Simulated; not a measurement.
# Bi2N2Ge2, PBE: a self-consistent calculation at fixed positions

Program: an electronic-structure code (development build), plane waves with its own PAW datasets. The cell is a known structure type with other elements put in, then strained and with its atoms displaced. It was generated, and needn't be a real material.

## Input

Lengths are in Å, energies in eV and positions fractional. Keys for the starting density, mixing and convergence are left out.

```yaml
crystal:
  lattice:
    - [-0.015523, 4.271207, 0.041303]
    - [4.153063, -0.015523, 0.037656]
    - [2.003961, 2.056755, -7.248457]
  atoms:
    - { symbol: Bi, position: [0.587786, 0.568424, 0.812562] }
    - { symbol: Bi, position: [0.301775, 0.837413, 0.340445] }
    - { symbol: "N", position: [0.127831, 0.16777, 0.669245] }
    - { symbol: "N", position: [0.937274, 0.360593, 0.148241] }
    - { symbol: Ge, position: [0.008618, 0.991518, 0.004613] }
    - { symbol: Ge, position: [0.753294, 0.222614, 0.488853] }
kpoints:
  mp_grid: { grid: [5, 5, 3], shift: [0.5, 0.5, 0.5] }
magnetization:
  spin_polarized: false
scf:
  occupations: { method: fermi_dirac }
  lower_state_search: "off"
hamiltonian:
  pseudopotentials: { kind: paw }
  xc: pbe
basis:
  ecutwfc: 420
```

## Result

- Free energy: -34144.1333 eV per cell, -5690.6889 eV per atom (its zero depends on the PAW datasets)
- Energy extrapolated to zero smearing: -34144.0747 eV per cell
- Valence electrons: 68
- k-points at the start of the run: 38
- Spin: not polarised

Electrons near each atom are the smooth valence density's integral over a sphere (radii in Å: Bi 1.40, N 1.02, Ge 1.40). The spheres may overlap, only waves up to 11 Å⁻¹ are summed, and the values aren't ionic charges.

| Atom | Electrons |
|---|---|
| Bi 1 | 12.58 |
| Bi 2 | 12.63 |
| N 3 | 4.36 |
| N 4 | 4.43 |
| Ge 5 | 12.69 |
| Ge 6 | 12.63 |

Long-wave Fourier components of the smooth valence density, as its integral over the cell times exp(-iG·r), in electrons:

| h k l | d, Å | Re | Im |
|---|---|---|---|
| 0 0 1 | 7.286 | -1.51 | 0.11 |
| 1 0 0 | 4.120 | 5.93 | 4.83 |
| 1 0 1 | 4.077 | 1.66 | -8.25 |
| 0 1 0 | 4.013 | 8.42 | -4.08 |
| 0 1 1 | 3.975 | 3.46 | -1.17 |
| 0 0 2 | 3.643 | 7.39 | 9.02 |
| 1 0 -1 | 3.239 | 16.0 | 2.66 |
| 0 1 -1 | 3.185 | -1.84 | 15.3 |
| 1 0 2 | 3.177 | 15.7 | -2.64 |
| 0 1 2 | 3.128 | 2.20 | -13.0 |
| 1 -1 0 | 2.989 | 0.52 | 0.47 |
| 1 1 1 | 2.966 | 0.25 | -2.24 |
| 1 1 0 | 2.773 | 24.9 | -16.0 |
| 1 -1 -1 | 2.766 | 21.3 | -19.3 |

This state isn't known to be the ground state.
